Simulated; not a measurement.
# Te4K4Be2, a composed functional: a self-consistent calculation at fixed positions

Program: an electronic-structure code (development build), plane waves with its own PAW datasets. The cell is a known structure type with other elements put in, at an estimated volume. It was generated, and needn't be a real material.

## Input

Lengths are in Å, energies in eV and positions fractional. Keys for the starting density, mixing and convergence are left out.

```yaml
crystal:
  lattice:
    - [0.0, 0.0, 6.821125]
    - [7.421558, 0.0, 0.0]
    - [3.710779, 6.99927, -3.410562]
  atoms:
    - { symbol: Te, position: [0.8911, 0.31, 0.7822] }
    - { symbol: Te, position: [0.1089, 0.69, 0.2178] }
    - { symbol: Te, position: [0.6089, 0.0922, 0.2178] }
    - { symbol: Te, position: [0.3911, 0.9078, 0.7822] }
    - { symbol: K, position: [0.1445, 0.1835, 0.289] }
    - { symbol: K, position: [0.8555, 0.8165, 0.711] }
    - { symbol: K, position: [0.3555, 0.4725, 0.711] }
    - { symbol: K, position: [0.6445, 0.5275, 0.289] }
    - { symbol: Be, position: [0.25, 0.0, 0.0] }
    - { symbol: Be, position: [0.75, 0.0, 0.0] }
kpoints:
  mp_grid: { grid: [2, 2, 2], shift: [0, 0, 0] }
magnetization:
  spin_polarized: false
scf:
  occupations: { method: gaussian, width: 0.0182 }
hamiltonian:
  pseudopotentials: { kind: paw }
  xc:
    exchange: pbe
    correlation: pbe
    exx: { coeff: 0.112, omega: 0.3 }
basis:
  ecutwfc: 420
```

## Result

The hybrid ran on the mesh above. Its free energy and density were then corrected to a 3×3×3 mesh, by adding the change that a PBE run showed between the two meshes.

- Free energy: -34273.4920 eV per cell, -3427.3492 eV per atom (its zero depends on the PAW datasets)
- Valence electrons: 104
- k-points at the start of the run: 5
- Spin: not polarised

Electrons near each atom are the smooth valence density's integral over a sphere (radii in Å: Te 1.40, K 1.40, Be 1.31). The spheres may overlap, only waves up to 11 Å⁻¹ are summed, and the values aren't ionic charges.

| Atom | Electrons |
|---|---|
| Te 1 | 14.14 |
| Te 2 | 14.14 |
| Te 3 | 14.14 |
| Te 4 | 14.14 |
| K 5 | 7.82 |
| K 6 | 7.82 |
| K 7 | 7.82 |
| K 8 | 7.82 |
| Be 9 | 1.32 |
| Be 10 | 1.32 |

Long-wave Fourier components of the smooth valence density, as its integral over the cell times exp(-iG·r), in electrons:

| h k l | d, Å | Re | Im |
|---|---|---|---|
| 0 0 1 | 6.999 | 7.17 | 0.00 |
| 0 1 0 | 6.557 | 7.40 | 0.00 |
| 0 1 1 | 6.557 | 7.40 | 0.00 |
| 1 1 1 | 4.080 | 22.6 | 0.00 |
| 1 1 -1 | 4.080 | -22.6 | 0.00 |
| 1 -1 -2 | 4.080 | 22.6 | 0.00 |
| 1 -1 0 | 4.080 | -22.6 | 0.00 |
| 0 1 2 | 3.950 | 5.51 | 0.00 |
| 0 1 -1 | 3.950 | 5.51 | 0.00 |
| 0 2 1 | 3.711 | -48.1 | 0.00 |
| 0 0 2 | 3.500 | -57.9 | 0.00 |
| 2 0 -1 | 3.411 | 63.2 | 0.00 |
| 0 2 0 | 3.279 | -2.74 | 0.00 |
| 0 2 2 | 3.279 | -2.74 | 0.00 |

This state isn't known to be the ground state.
